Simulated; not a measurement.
# Bi2Ba2S8B2, r2SCAN: a self-consistent calculation at fixed positions

Program: an electronic-structure code (development build), plane waves with its own PAW datasets. The cell is a slab in vacuum. It was generated, and needn't be a real material.

## Input

Lengths are in Å, energies in eV and positions fractional. Keys for the starting density, mixing and convergence are left out.

```yaml
crystal:
  lattice:
    - [12.127875, 0.0, 0.0]
    - [-0.876579, -7.573861, 0.0]
    - [0.0, 0.0, 20.33770354]
  atoms:
    - { symbol: Bi, position: [0.347542, 0.307036, 0.51983941] }
    - { symbol: Bi, position: [0.276951, 0.820211, 0.57262906] }
    - { symbol: Ba, position: [0.652814, 0.752233, 0.53751246] }
    - { symbol: Ba, position: [0.96533, 0.374193, 0.55515179] }
    - { symbol: S, position: [0.425056, 0.573328, 0.45436093] }
    - { symbol: S, position: [0.7703, 0.466899, 0.44745344] }
    - { symbol: S, position: [0.12802, 0.332369, 0.4321709] }
    - { symbol: S, position: [0.073719, 0.714584, 0.46998156] }
    - { symbol: S, position: [0.517144, 0.119445, 0.51438959] }
    - { symbol: S, position: [0.894384, 0.96377, 0.4840968] }
    - { symbol: S, position: [0.09932, 0.010835, 0.57875753] }
    - { symbol: S, position: [0.305118, 0.071205, 0.41794296] }
    - { symbol: B, position: [0.594567, 0.241724, 0.58205704] }
    - { symbol: B, position: [0.019248, 0.897409, 0.50936012] }
kpoints:
  mp_grid: { grid: [2, 3, 1], shift: [0.5, 0.0, 0.0] }
magnetization:
  spin_polarized: false
scf:
  occupations: { method: fermi_dirac, width: 0.0717 }
  lower_state_search: "off"
hamiltonian:
  pseudopotentials: { kind: paw }
  xc: r2scan
efield:
  axis: 3
  dipole_correction: true
  amplitude: 0.254
basis:
  ecutwfc: 500
```

## Result

- Free energy: -44309.6395 eV per cell, -3164.9743 eV per atom (its zero depends on the PAW datasets)
- Energy extrapolated to zero smearing: -44309.5442 eV per cell
- Valence electrons: 104
- k-points at the start of the run: 3
- Spin: not polarised

Electrons near each atom are the smooth valence density's integral over a sphere (radii in Å: Bi 1.40, Ba 1.40, S 1.32, B 1.15). The spheres may overlap, only waves up to 11 Å⁻¹ are summed, and the values aren't ionic charges.

| Atom | Electrons |
|---|---|
| Bi 1 | 12.68 |
| Bi 2 | 12.58 |
| Ba 3 | 7.26 |
| Ba 4 | 7.28 |
| S 5 | 5.13 |
| S 6 | 4.97 |
| S 7 | 4.89 |
| S 8 | 5.32 |
| S 9 | 5.40 |
| S 10 | 5.49 |
| S 11 | 5.39 |
| S 12 | 4.88 |
| B 13 | 2.35 |
| B 14 | 3.38 |

Long-wave Fourier components of the smooth valence density, as the integral over the cell of the density times exp(-iG·r), in electrons:

| h k l | d, Å | Re | Im |
|---|---|---|---|
| 0 0 1 | 20.338 | -96.4 | 7.58 |
| 1 0 0 | 12.047 | -0.13 | -23.2 |
| 1 0 1 | 10.365 | 3.19 | 20.1 |
| 1 0 -1 | 10.365 | -2.22 | 21.2 |
| 0 0 2 | 10.169 | 76.0 | -13.1 |
| 1 0 2 | 7.771 | -6.33 | -12.5 |
| 1 0 -2 | 7.771 | 3.46 | -15.2 |
| 0 1 0 | 7.574 | 2.91 | -2.68 |
| 0 1 1 | 7.098 | -5.53 | 7.34 |
| 0 1 -1 | 7.098 | 1.36 | -2.17 |
| 0 0 3 | 6.779 | -49.4 | 15.5 |
| 1 -1 0 | 6.772 | 5.22 | -10.7 |
| 1 -1 1 | 6.426 | -5.00 | 4.96 |
| 1 -1 -1 | 6.426 | -6.90 | 14.0 |

This state isn't known to be the ground state.
